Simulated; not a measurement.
# Pt4, r2SCAN: a self-consistent calculation at fixed positions

Program: an electronic-structure code (development build), plane waves with its own PAW datasets. The cell is strained, with displaced atoms. It was generated, and needn't be a real material.

## Input

Lengths are in Å, energies in eV and positions fractional. Keys for the starting density, mixing and convergence are left out.

```yaml
crystal:
  lattice:
    - [-1.912188, 3.76324, 1.847504]
    - [1.918708, -1.915914, 3.770118]
    - [1.871119, 1.862533, -0.002896]
  atoms:
    - { symbol: Pt, position: [0.99423, 0.9797, 0.05318] }
    - { symbol: Pt, position: [0.973686, 0.500569, 0.501268] }
    - { symbol: Pt, position: [0.498625, 0.763517, 0.728666] }
    - { symbol: Pt, position: [0.494787, 0.237676, 0.251964] }
kpoints:
  mp_grid: { grid: [4, 4, 7], shift: [0.5, 0.0, 0.5] }
magnetization:
  spin_polarized: false
scf:
  occupations: { method: methfessel_paxton, width: 0.0111 }
  lower_state_search: "off"
hamiltonian:
  pseudopotentials: { kind: paw }
  xc: r2scan
basis:
  ecutwfc: 500
```

## Result

- Free energy: -50145.4334 eV per cell, -12536.3583 eV per atom (its zero depends on the PAW datasets)
- Energy extrapolated to zero smearing: -50145.4333 eV per cell
- Valence electrons: 72
- k-points at the start of the run: 56
- Spin: not polarised

Electrons near each atom are the smooth valence density's integral over a sphere (radii in Å: Pt 1.40). The spheres may overlap, only waves up to 11 Å⁻¹ are summed, and the values aren't ionic charges.

| Atom | Electrons |
|---|---|
| Pt 1 | 17.58 |
| Pt 2 | 17.51 |
| Pt 3 | 17.55 |
| Pt 4 | 17.52 |

Long-wave Fourier components of the smooth valence density, as its integral over the cell times exp(-iG·r), in electrons:

| h k l | d, Å | Re | Im |
|---|---|---|---|
| 0 1 0 | 4.559 | 2.19 | 1.85 |
| 1 0 0 | 4.340 | -0.19 | 2.22 |
| 1 -1 0 | 3.494 | -1.57 | -3.23 |
| 1 1 0 | 2.881 | -1.97 | 0.00 |
| 0 0 1 | 2.529 | -1.83 | -2.98 |
| 1 0 1 | 2.522 | 0.81 | -3.98 |
| 0 2 0 | 2.279 | -0.04 | 2.06 |
| 0 1 1 | 2.266 | -0.14 | -2.60 |
| 1 -1 1 | 2.261 | -0.59 | -3.28 |
| 1 -2 0 | 2.198 | 29.4 | 0.08 |
| 2 0 0 | 2.170 | 28.8 | 3.50 |
| 0 1 -1 | 2.161 | 28.1 | 2.34 |
| 1 1 1 | 2.157 | 28.7 | 1.01 |
| 2 -1 0 | 2.123 | 1.22 | -2.71 |

This state isn't known to be the ground state.
